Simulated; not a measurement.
# FeCl2N2H4, a composed functional: a self-consistent calculation at fixed positions

Program: an electronic-structure code (development build), plane waves with its own PAW datasets. The cell is a known structure type with other elements put in, then strained and with its atoms displaced. It was generated, and needn't be a real material.

## Input

Lengths are in Å, energies in eV and positions fractional. Keys for the starting density, mixing and convergence are left out.

```yaml
crystal:
  lattice:
    - [3.660919, 4.253758, -0.002008]
    - [3.660339, -4.253259, -0.000158]
    - [0.516166, 0.000814, -3.584306]
  atoms:
    - { symbol: Fe, position: [0.000231, 0.965071, 0.980843] }
    - { symbol: Cl, position: [0.26263, 0.280726, 0.442429] }
    - { symbol: Cl, position: [0.782595, 0.756437, 0.543122] }
    - { symbol: "N", position: [0.245025, 0.776898, 0.9687] }
    - { symbol: "N", position: [0.755199, 0.237669, 0.975222] }
    - { symbol: H, position: [0.419391, 0.766066, 0.932653] }
    - { symbol: H, position: [0.227605, 0.57433, 0.102907] }
    - { symbol: H, position: [0.568188, 0.221974, 0.107382] }
    - { symbol: H, position: [0.760257, 0.443759, 0.860011] }
kpoints:
  mp_grid: { grid: [2, 2, 3], shift: [0, 0, 0] }
magnetization:
  spin_polarized: false
scf:
  occupations: { method: fermi_dirac }
hamiltonian:
  pseudopotentials: { kind: paw }
  xc: { preset: r2scan0, exx: 0.398 }
basis:
  ecutwfc: 500
```

## Result

The hybrid ran on the mesh above. Its free energy and density were then corrected to a 3×3×5 mesh, by adding the change that an r2SCAN run showed between the two meshes.

- Free energy: -7478.5940 eV per cell, -830.9549 eV per atom (its zero depends on the PAW datasets)
- Valence electrons: 44
- k-points at the start of the run: 8
- Spin: not polarised

Electrons near each atom are the smooth valence density's integral over a sphere (radii in Å: Fe 1.40, Cl 1.28, N 1.02, H 0.66). The spheres may overlap, only waves up to 11 Å⁻¹ are summed, and the values aren't ionic charges.

| Atom | Electrons |
|---|---|
| Fe 1 | 15.45 |
| Cl 2 | 6.22 |
| Cl 3 | 6.29 |
| N 4 | 5.11 |
| N 5 | 4.82 |
| H 6 | 1.01 |
| H 7 | 0.72 |
| H 8 | 0.83 |
| H 9 | 0.71 |

Long-wave Fourier components of the smooth valence density, as its integral over the cell times exp(-iG·r), in electrons:

| h k l | d, Å | Re | Im |
|---|---|---|---|
| 1 0 0 | 5.516 | 13.9 | -0.28 |
| 0 1 0 | 5.516 | 12.7 | 3.13 |
| 1 -1 0 | 4.253 | 12.8 | -3.55 |
| 1 1 0 | 3.623 | 12.0 | 4.67 |
| 0 0 1 | 3.584 | 13.3 | 2.43 |
| 1 0 1 | 3.167 | 7.85 | 1.62 |
| 0 1 1 | 3.166 | 8.98 | 4.16 |
| 0 1 -1 | 2.867 | 14.0 | 0.80 |
| 1 0 -1 | 2.866 | 12.4 | -1.95 |
| 2 0 0 | 2.758 | -1.74 | 1.71 |
| 0 2 0 | 2.758 | -2.59 | 6.49 |
| 1 1 1 | 2.752 | 23.7 | 3.22 |
| 1 -1 1 | 2.741 | -1.58 | -2.39 |
| 1 -1 -1 | 2.740 | -3.08 | -2.36 |

This state isn't known to be the ground state.
